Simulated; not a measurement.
# Ca2O10, r2SCAN: a self-consistent calculation at fixed positions

Program: an electronic-structure code (development build), plane waves with its own PAW datasets. The cell is a known structure type with other elements put in, then strained and with its atoms displaced. It was generated, and needn't be a real material.

## Input

Lengths are in Å, energies in eV and positions fractional. Keys for the starting density, mixing and convergence are left out.

```yaml
crystal:
  lattice:
    - [-3.672861, 3.562369, 3.176055]
    - [3.510143, -3.66631, 3.108842]
    - [3.610134, 3.603583, -3.294916]
  atoms:
    - { symbol: Ca, position: [0.998985, 0.993804, 0.996669] }
    - { symbol: Ca, position: [0.755176, 0.255232, 0.501473] }
    - { symbol: O, position: [0.498574, 0.493208, 0.997803] }
    - { symbol: O, position: [0.242897, 0.747485, 0.500155] }
    - { symbol: O, position: [0.508529, 0.342077, 0.168247] }
    - { symbol: O, position: [0.092112, 0.415731, 0.330472] }
    - { symbol: O, position: [0.177298, 0.344434, 0.834214] }
    - { symbol: O, position: [0.089035, 0.75563, 0.670996] }
    - { symbol: O, position: [0.242865, 0.910997, 0.337629] }
    - { symbol: O, position: [0.656811, 0.487311, 0.822953] }
    - { symbol: O, position: [0.580908, 0.908418, 0.668551] }
    - { symbol: O, position: [0.660886, 0.835388, 0.174315] }
kpoints:
  mp_grid: { grid: [4, 4, 4], shift: [0.5, 0.5, 0.0] }
magnetization:
  spin_polarized: false
scf:
  occupations: { method: fermi_dirac }
  lower_state_search: "off"
hamiltonian:
  pseudopotentials: { kind: paw }
  xc: r2scan
basis:
  ecutwfc: 500
```

## Result

- Free energy: -9302.7914 eV per cell, -775.2326 eV per atom (its zero depends on the PAW datasets)
- Energy extrapolated to zero smearing: -9302.7613 eV per cell
- Valence electrons: 80
- k-points at the start of the run: 32
- Spin: not polarised

Electrons near each atom are the smooth valence density's integral over a sphere (radii in Å: Ca 1.40, O 0.95). The spheres may overlap, only waves up to 11 Å⁻¹ are summed, and the values aren't ionic charges.

| Atom | Electrons |
|---|---|
| Ca 1 | 8.44 |
| Ca 2 | 8.45 |
| O 3 | 5.50 |
| O 4 | 5.49 |
| O 5 | 5.48 |
| O 6 | 5.49 |
| O 7 | 5.51 |
| O 8 | 5.48 |
| O 9 | 5.46 |
| O 10 | 5.45 |
| O 11 | 5.45 |
| O 12 | 5.46 |

Long-wave Fourier components of the smooth valence density, as its integral over the cell times exp(-iG·r), in electrons:

| h k l | d, Å | Re | Im |
|---|---|---|---|
| 1 -1 0 | 5.095 | 0.17 | -0.22 |
| 0 0 1 | 5.000 | -0.42 | 0.44 |
| 1 0 -1 | 4.833 | -1.68 | 1.18 |
| 0 1 -1 | 4.801 | -0.98 | -1.22 |
| 1 0 0 | 4.643 | -1.31 | -1.54 |
| 0 1 0 | 4.588 | -1.78 | 1.32 |
| 1 -1 1 | 3.581 | 30.7 | -0.02 |
| 1 -1 -1 | 3.556 | 29.5 | -0.11 |
| 1 1 -1 | 3.138 | 0.34 | 0.67 |
| 1 0 -2 | 2.896 | -5.18 | -6.07 |
| 0 1 -2 | 2.896 | -4.83 | 4.61 |
| 2 -1 -1 | 2.895 | -4.71 | -5.36 |
| 1 -2 1 | 2.875 | -5.12 | -4.77 |
| 2 -1 0 | 2.859 | -5.68 | 4.87 |

This state isn't known to be the ground state.
